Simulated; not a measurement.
# I2Li2O4H7, r2SCAN: a self-consistent calculation at fixed positions

Program: an electronic-structure code (development build), plane waves with its own PAW datasets. The cell is a crystal's, with a point defect. It was generated, and needn't be a real material.

## Input

Lengths are in Å, energies in eV and positions fractional. Keys for the starting density, mixing and convergence are left out.

```yaml
crystal:
  lattice:
    - [5.421925, -0.01471, 0.012984]
    - [2.638482, 6.303667, -0.001778]
    - [1.123669, 3.084136, 6.159617]
  atoms:
    - { symbol: I, position: [0.252938, 0.1324, 0.22499] }
    - { symbol: I, position: [0.752375, 0.87531, 0.774797] }
    - { symbol: Li, position: [0.302264, 0.406397, 0.476762] }
    - { symbol: Li, position: [0.710644, 0.596186, 0.52298] }
    - { symbol: O, position: [0.990291, 0.707416, 0.30914] }
    - { symbol: O, position: [0.018638, 0.28504, 0.693655] }
    - { symbol: O, position: [0.601277, 0.481119, 0.313587] }
    - { symbol: O, position: [0.395249, 0.519749, 0.687663] }
    - { symbol: H, position: [0.977006, 0.703402, 0.164852] }
    - { symbol: H, position: [0.015319, 0.281708, 0.833523] }
    - { symbol: H, position: [0.057248, 0.818175, 0.28852] }
    - { symbol: H, position: [0.555629, 0.637363, 0.171676] }
    - { symbol: H, position: [0.436455, 0.366768, 0.838853] }
    - { symbol: H, position: [0.713453, 0.375194, 0.26025] }
    - { symbol: H, position: [0.260299, 0.640963, 0.736024] }
kpoints:
  mp_grid: { grid: [4, 3, 3], shift: [0.0, 0.0, 0.0] }
magnetization:
  spin_polarized: false
scf:
  occupations: { method: tetrahedron }
  lower_state_search: "off"
hamiltonian:
  pseudopotentials: { kind: paw }
  xc: r2scan
basis:
  ecutwfc: 500
```

## Result

- Free energy: -17856.7294 eV per cell, -1190.4486 eV per atom (its zero depends on the PAW datasets)
- Valence electrons: 71
- k-points at the start of the run: 19
- Spin: not polarised

Electrons near each atom are the smooth valence density's integral over a sphere (radii in Å: I 1.40, Li 1.40, O 0.95, H 0.66). The spheres may overlap, only waves up to 11 Å⁻¹ are summed, and the values aren't ionic charges.

| Atom | Electrons |
|---|---|
| I 1 | 15.09 |
| I 2 | 15.02 |
| Li 3 | 3.20 |
| Li 4 | 3.07 |
| O 5 | 6.04 |
| O 6 | 5.72 |
| O 7 | 6.01 |
| O 8 | 5.91 |
| H 9 | 0.88 |
| H 10 | 1.07 |
| H 11 | 1.23 |
| H 12 | 0.89 |
| H 13 | 0.84 |
| H 14 | 1.13 |
| H 15 | 0.91 |

Long-wave Fourier components of the smooth valence density, as its integral over the cell times exp(-iG·r), in electrons:

| h k l | d, Å | Re | Im |
|---|---|---|---|
| 0 0 1 | 6.161 | -7.52 | -0.64 |
| 0 1 0 | 5.645 | 0.02 | 0.08 |
| 0 1 1 | 5.589 | 1.55 | 0.10 |
| 1 0 0 | 5.006 | 1.52 | -0.70 |
| 1 1 0 | 4.647 | -13.5 | 1.31 |
| 1 1 1 | 4.546 | -17.3 | 0.09 |
| 1 0 -1 | 3.928 | 17.3 | -0.07 |
| 1 0 1 | 3.843 | -15.9 | 0.25 |
| 0 1 -1 | 3.462 | 17.2 | -0.71 |
| 0 1 2 | 3.423 | -16.7 | 0.01 |
| 1 2 1 | 3.300 | -0.43 | 0.22 |
| 1 -1 -1 | 3.237 | 28.8 | 0.19 |
| 1 -1 0 | 3.223 | 24.0 | -0.41 |
| 1 1 -1 | 3.212 | 6.64 | -0.30 |

This state isn't known to be the ground state.
